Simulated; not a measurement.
# YBa, PBE: a self-consistent calculation at fixed positions

Program: an electronic-structure code (development build), plane waves with its own PAW datasets. The cell is a known structure type with other elements put in, at an estimated volume. It was generated, and needn't be a real material.

## Input

Lengths are in Å, energies in eV and positions fractional. Keys for the starting density, mixing and convergence are left out.

```yaml
crystal:
  lattice:
    - [0.0, 3.227202, 3.227202]
    - [3.227202, 0.0, 3.227202]
    - [3.227202, 3.227202, 0.0]
  atoms:
    - { symbol: "Y", position: [0.0, 0.0, 0.0] }
    - { symbol: Ba, position: [0.5, 0.5, 0.5] }
kpoints:
  mp_grid: { grid: [5, 5, 5], shift: [0.0, 0.0, 0.0] }
magnetization:
  spin_polarized: false
scf:
  occupations: { method: fermi_dirac }
  lower_state_search: "off"
hamiltonian:
  pseudopotentials: { kind: paw }
  xc: pbe
basis:
  ecutwfc: 420
```

## Result

- Free energy: -9796.1158 eV per cell, -4898.0579 eV per atom (its zero depends on the PAW datasets)
- Energy extrapolated to zero smearing: -9796.0645 eV per cell
- Valence electrons: 21
- k-points at the start of the run: 10
- Spin: not polarised

Electrons near each atom are the smooth valence density's integral over a sphere (radii in Å: Y 1.40, Ba 1.40). The spheres may overlap, only waves up to 11 Å⁻¹ are summed, and the values aren't ionic charges.

| Atom | Electrons |
|---|---|
| Y 1 | 8.98 |
| Ba 2 | 7.57 |

Long-wave Fourier components of the smooth valence density, as its integral over the cell times exp(-iG·r), in electrons:

| h k l | d, Å | Re | Im |
|---|---|---|---|
| 0 0 1 | 3.727 | 1.70 | 0.00 |
| 0 1 0 | 3.727 | 1.70 | 0.00 |
| 1 0 0 | 3.727 | 1.70 | 0.00 |
| 1 1 1 | 3.727 | 1.70 | 0.00 |
| 0 1 1 | 3.227 | 9.33 | 0.00 |
| 1 0 1 | 3.227 | 9.33 | 0.00 |
| 1 1 0 | 3.227 | 9.33 | 0.00 |
| 0 1 -1 | 2.282 | 5.38 | 0.00 |
| 1 0 -1 | 2.282 | 5.38 | 0.00 |
| 1 1 2 | 2.282 | 5.38 | 0.00 |
| 1 2 1 | 2.282 | 5.38 | 0.00 |
| 1 -1 0 | 2.282 | 5.38 | 0.00 |
| 2 1 1 | 2.282 | 5.38 | 0.00 |
| 1 1 -1 | 1.946 | 1.90 | 0.00 |

This state isn't known to be the ground state.
